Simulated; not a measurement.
# Fe2Re2Er, a composed functional: a self-consistent calculation at fixed positions

Program: an electronic-structure code (development build), plane waves with its own PAW datasets. The cell is a known structure type with other elements put in, at an estimated volume. It was generated, and needn't be a real material.

## Input

Lengths are in Å, energies in eV and positions fractional. Keys for the starting density, mixing and convergence are left out.

```yaml
crystal:
  lattice:
    - [0.0, 3.834915, 0.0]
    - [3.834915, 0.0, 0.0]
    - [1.917458, 1.917458, -5.079897]
  atoms:
    - { symbol: Fe, position: [0.75, 0.25, 0.5] }
    - { symbol: Fe, position: [0.25, 0.75, 0.5] }
    - { symbol: Re, position: [0.375, 0.375, 0.25] }
    - { symbol: Re, position: [0.625, 0.625, 0.75] }
    - { symbol: Er, position: [0.0, 0.0, 0.0] }
kpoints:
  mp_grid: { grid: [5, 5, 4], shift: [0.5, 0.5, 0.0] }
magnetization:
  spin_polarized: false
scf:
  occupations: { method: methfessel_paxton, width: 0.0242 }
  lower_state_search: "off"
hamiltonian:
  pseudopotentials: { kind: paw }
  xc: { exchange: { slater: 0.24, b88: 0.76 }, correlation: vwn5 }
basis:
  ecutwfc: 420
```

## Result

- Free energy: -42904.3706 eV per cell, -8580.8741 eV per atom (its zero depends on the PAW datasets)
- Energy extrapolated to zero smearing: -42904.3707 eV per cell
- Valence electrons: 84
- k-points at the start of the run: 33
- Spin: not polarised

Electrons near each atom are the smooth valence density's integral over a sphere (radii in Å: Fe 1.40, Re 1.40, Er 1.40). The spheres may overlap, only waves up to 11 Å⁻¹ are summed, and the values aren't ionic charges.

| Atom | Electrons |
|---|---|
| Fe 1 | 16.76 |
| Fe 2 | 16.76 |
| Re 3 | 14.20 |
| Re 4 | 14.20 |
| Er 5 | 20.28 |

Long-wave Fourier components of the smooth valence density, as its integral over the cell times exp(-iG·r), in electrons:

| h k l | d, Å | Re | Im |
|---|---|---|---|
| 0 0 1 | 5.080 | -9.54 | 0.00 |
| 0 1 0 | 3.588 | 2.35 | 0.00 |
| 1 0 0 | 3.588 | 2.35 | 0.00 |
| 0 1 1 | 3.588 | 2.35 | 0.00 |
| 1 0 1 | 3.588 | 2.35 | 0.00 |
| 1 1 1 | 2.712 | 6.64 | 0.00 |
| 1 -1 0 | 2.712 | 6.64 | 0.00 |
| 0 0 2 | 2.540 | 20.1 | 0.00 |
| 0 1 -1 | 2.538 | 22.4 | 0.00 |
| 1 0 -1 | 2.538 | 22.4 | 0.00 |
| 0 1 2 | 2.538 | 22.4 | 0.00 |
| 1 0 2 | 2.538 | 22.4 | 0.00 |
| 1 1 0 | 2.392 | 32.0 | 0.00 |
| 1 1 2 | 2.392 | 32.0 | 0.00 |

This state isn't known to be the ground state.
